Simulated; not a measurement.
# N2Nd4S3, BLYP: a self-consistent calculation at fixed positions

Program: an electronic-structure code (development build), plane waves with its own PAW datasets. The cell is a known structure type with other elements put in, then strained and with its atoms displaced. It was generated, and needn't be a real material.

## Input

Lengths are in Å, energies in eV and positions fractional. Keys for the starting density, mixing and convergence are left out.

```yaml
crystal:
  lattice:
    - [-0.023063, 3.771754, -0.014012]
    - [6.457967, -1.924692, 0.00848]
    - [0.144279, 1.912847, -7.678727]
  atoms:
    - { symbol: "N", position: [0.277222, 0.936053, 0.367443] }
    - { symbol: "N", position: [0.70358, 0.081119, 0.645001] }
    - { symbol: Nd, position: [0.291893, 0.7305, 0.14365] }
    - { symbol: Nd, position: [0.697354, 0.276266, 0.854114] }
    - { symbol: S, position: [0.393891, 0.562494, 0.778431] }
    - { symbol: S, position: [0.60424, 0.440919, 0.218931] }
    - { symbol: S, position: [0.018528, 0.011189, 0.008626] }
    - { symbol: Nd, position: [0.091386, 0.865917, 0.650077] }
    - { symbol: Nd, position: [0.917315, 0.139251, 0.348569] }
kpoints:
  mp_grid: { grid: [5, 3, 3], shift: [0.0, 0.5, 0.5] }
magnetization:
  spin_polarized: false
scf:
  occupations: { method: fermi_dirac, width: 0.1241 }
  lower_state_search: "off"
hamiltonian:
  pseudopotentials: { kind: paw }
  xc: blyp
basis:
  ecutwfc: 420
```

## Result

- Free energy: -32905.3014 eV per cell, -3656.1446 eV per atom (its zero depends on the PAW datasets)
- Energy extrapolated to zero smearing: -32903.9084 eV per cell
- Valence electrons: 84
- k-points at the start of the run: 23
- Spin: not polarised

Electrons near each atom are the smooth valence density's integral over a sphere (radii in Å: N 1.02, Nd 1.40, S 1.32). The spheres may overlap, only waves up to 11 Å⁻¹ are summed, and the values aren't ionic charges.

| Atom | Electrons |
|---|---|
| N 1 | 4.99 |
| N 2 | 4.99 |
| Nd 3 | 11.72 |
| Nd 4 | 11.84 |
| S 5 | 5.49 |
| S 6 | 5.48 |
| S 7 | 5.55 |
| Nd 8 | 11.74 |
| Nd 9 | 11.76 |

Long-wave Fourier components of the smooth valence density, as its integral over the cell times exp(-iG·r), in electrons:

| h k l | d, Å | Re | Im |
|---|---|---|---|
| 0 0 1 | 7.672 | 1.91 | 0.02 |
| 0 1 0 | 6.445 | 15.9 | -0.91 |
| 0 1 1 | 4.984 | -8.79 | -0.32 |
| 0 1 -1 | 4.886 | -14.9 | 0.42 |
| 0 0 2 | 3.836 | -14.4 | -0.51 |
| 1 -1 1 | 3.535 | 4.36 | -0.89 |
| 1 -1 0 | 3.533 | -9.68 | -1.51 |
| 1 0 1 | 3.522 | -14.1 | -1.22 |
| 1 0 0 | 3.502 | 4.88 | -1.05 |
| 0 1 2 | 3.326 | 25.6 | -0.11 |
| 0 1 -2 | 3.267 | -15.4 | 0.81 |
| 0 2 0 | 3.222 | -3.75 | -0.36 |
| 0 2 1 | 2.993 | -11.6 | -0.17 |
| 1 0 2 | 2.966 | -6.33 | -0.96 |

This state isn't known to be the ground state.
